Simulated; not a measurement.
# F6K2Br, PBEsol: a self-consistent calculation at fixed positions

Program: an electronic-structure code (development build), plane waves with its own PAW datasets. The cell is a known structure type with other elements put in, at an estimated volume. It was generated, and needn't be a real material.

## Input

Lengths are in Å, energies in eV and positions fractional. Keys for the starting density, mixing and convergence are left out.

```yaml
crystal:
  lattice:
    - [6.086734, 0.0, 0.0]
    - [-3.043367, 5.271268, 0.0]
    - [0.0, 0.0, 4.889954]
  atoms:
    - { symbol: F, position: [0.1626, 0.8374, 0.226] }
    - { symbol: F, position: [0.1626, 0.3252, 0.226] }
    - { symbol: F, position: [0.6748, 0.8374, 0.226] }
    - { symbol: F, position: [0.8374, 0.1626, 0.774] }
    - { symbol: F, position: [0.3252, 0.1626, 0.774] }
    - { symbol: F, position: [0.8374, 0.6748, 0.774] }
    - { symbol: K, position: [0.3333, 0.6667, 0.7088] }
    - { symbol: K, position: [0.6667, 0.3333, 0.2912] }
    - { symbol: Br, position: [0.0, 0.0, 0.0] }
kpoints:
  mp_grid: { grid: [4, 4, 4], shift: [0.0, 0.0, 0.0] }
magnetization:
  spin_polarized: false
scf:
  occupations: { method: gaussian, width: 0.0938 }
  lower_state_search: "off"
hamiltonian:
  pseudopotentials: { kind: paw }
  xc: pbesol
basis:
  ecutwfc: 420
```

## Result

- Free energy: -10569.4520 eV per cell, -1174.3836 eV per atom (its zero depends on the PAW datasets)
- Energy extrapolated to zero smearing: -10569.4384 eV per cell
- Valence electrons: 67
- k-points at the start of the run: 24
- Spin: not polarised

Electrons near each atom are the smooth valence density's integral over a sphere (radii in Å: F 0.96, K 1.40, Br 1.40). The spheres may overlap, only waves up to 11 Å⁻¹ are summed, and the values aren't ionic charges.

| Atom | Electrons |
|---|---|
| F 1 | 6.60 |
| F 2 | 6.60 |
| F 3 | 6.60 |
| F 4 | 6.60 |
| F 5 | 6.60 |
| F 6 | 6.60 |
| K 7 | 7.78 |
| K 8 | 7.78 |
| Br 9 | 6.16 |

Long-wave Fourier components of the smooth valence density, as its integral over the cell times exp(-iG·r), in electrons:

| h k l | d, Å | Re | Im |
|---|---|---|---|
| 0 1 0 | 5.271 | 5.41 | 0.00 |
| 1 0 0 | 5.271 | 5.41 | 0.00 |
| 1 -1 0 | 5.271 | 5.40 | 0.00 |
| 0 0 1 | 4.890 | 6.78 | 0.00 |
| 0 1 1 | 3.585 | 5.53 | 0.00 |
| 0 1 -1 | 3.585 | 5.87 | 0.00 |
| 1 0 1 | 3.585 | 5.87 | 0.00 |
| 1 0 -1 | 3.585 | 5.53 | 0.00 |
| 1 -1 1 | 3.585 | 5.54 | 0.00 |
| 1 -1 -1 | 3.585 | 5.87 | 0.00 |
| 1 1 0 | 3.043 | 1.86 | 0.00 |
| 1 -2 0 | 3.043 | 1.86 | 0.00 |
| 2 -1 0 | 3.043 | 1.86 | 0.00 |
| 0 2 0 | 2.636 | -17.6 | 0.00 |

This state isn't known to be the ground state.
